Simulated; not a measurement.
# H2B, PBEsol: a self-consistent calculation at fixed positions

Program: an electronic-structure code (development build), plane waves with its own PAW datasets. The cell is a known structure type with other elements put in, then strained and with its atoms displaced. It was generated, and needn't be a real material.

## Input

Lengths are in Å, energies in eV and positions fractional. Keys for the starting density, mixing and convergence are left out.

```yaml
crystal:
  lattice:
    - [-1.336605, 1.416549, 1.780259]
    - [1.413284, -1.355301, 1.792565]
    - [1.41685, 1.435545, -1.731413]
  atoms:
    - { symbol: H, position: [0.736911, 0.247408, 0.483389] }
    - { symbol: H, position: [0.237132, 0.739371, 0.496101] }
    - { symbol: B, position: [0.000175, 0.024807, 0.012967] }
kpoints:
  mp_grid: { grid: [8, 8, 8], shift: [0.0, 0.5, 0.0] }
magnetization:
  spin_polarized: false
scf:
  occupations: { method: fermi_dirac, width: 0.0816 }
  lower_state_search: "off"
hamiltonian:
  pseudopotentials: { kind: paw }
  xc: pbesol
basis:
  ecutwfc: 420
```

## Result

- Free energy: -180.3564 eV per cell, -60.1188 eV per atom (its zero depends on the PAW datasets)
- Energy extrapolated to zero smearing: -180.3508 eV per cell
- Valence electrons: 5
- k-points at the start of the run: 256
- Spin: not polarised

Electrons near each atom are the smooth valence density's integral over a sphere (radii in Å: H 0.66, B 1.15). The spheres may overlap, only waves up to 11 Å⁻¹ are summed, and the values aren't ionic charges.

| Atom | Electrons |
|---|---|
| H 1 | 0.65 |
| H 2 | 0.65 |
| B 3 | 2.62 |

Long-wave Fourier components of the smooth valence density, as its integral over the cell times exp(-iG·r), in electrons:

| h k l | d, Å | Re | Im |
|---|---|---|---|
| 1 0 0 | 2.262 | 0.66 | 0.00 |
| 0 1 0 | 2.261 | 0.62 | -0.11 |
| 0 1 -1 | 2.192 | 0.64 | -0.05 |
| 1 0 -1 | 2.171 | 0.52 | 0.05 |
| 0 0 1 | 2.063 | -0.34 | -0.11 |
| 1 -1 0 | 1.952 | -0.39 | 0.04 |
| 1 1 -1 | 1.784 | -0.43 | -0.07 |
| 1 -1 1 | 1.424 | 0.39 | 0.04 |
| 1 -1 -1 | 1.413 | 0.36 | -0.02 |
| 1 1 0 | 1.387 | 0.36 | 0.05 |
| 0 2 -1 | 1.321 | 0.31 | 0.01 |
| 1 1 -2 | 1.315 | 0.28 | -0.01 |
| 2 0 -1 | 1.313 | 0.29 | 0.03 |
| 1 0 1 | 1.242 | -0.04 | 0.00 |

This state isn't known to be the ground state.
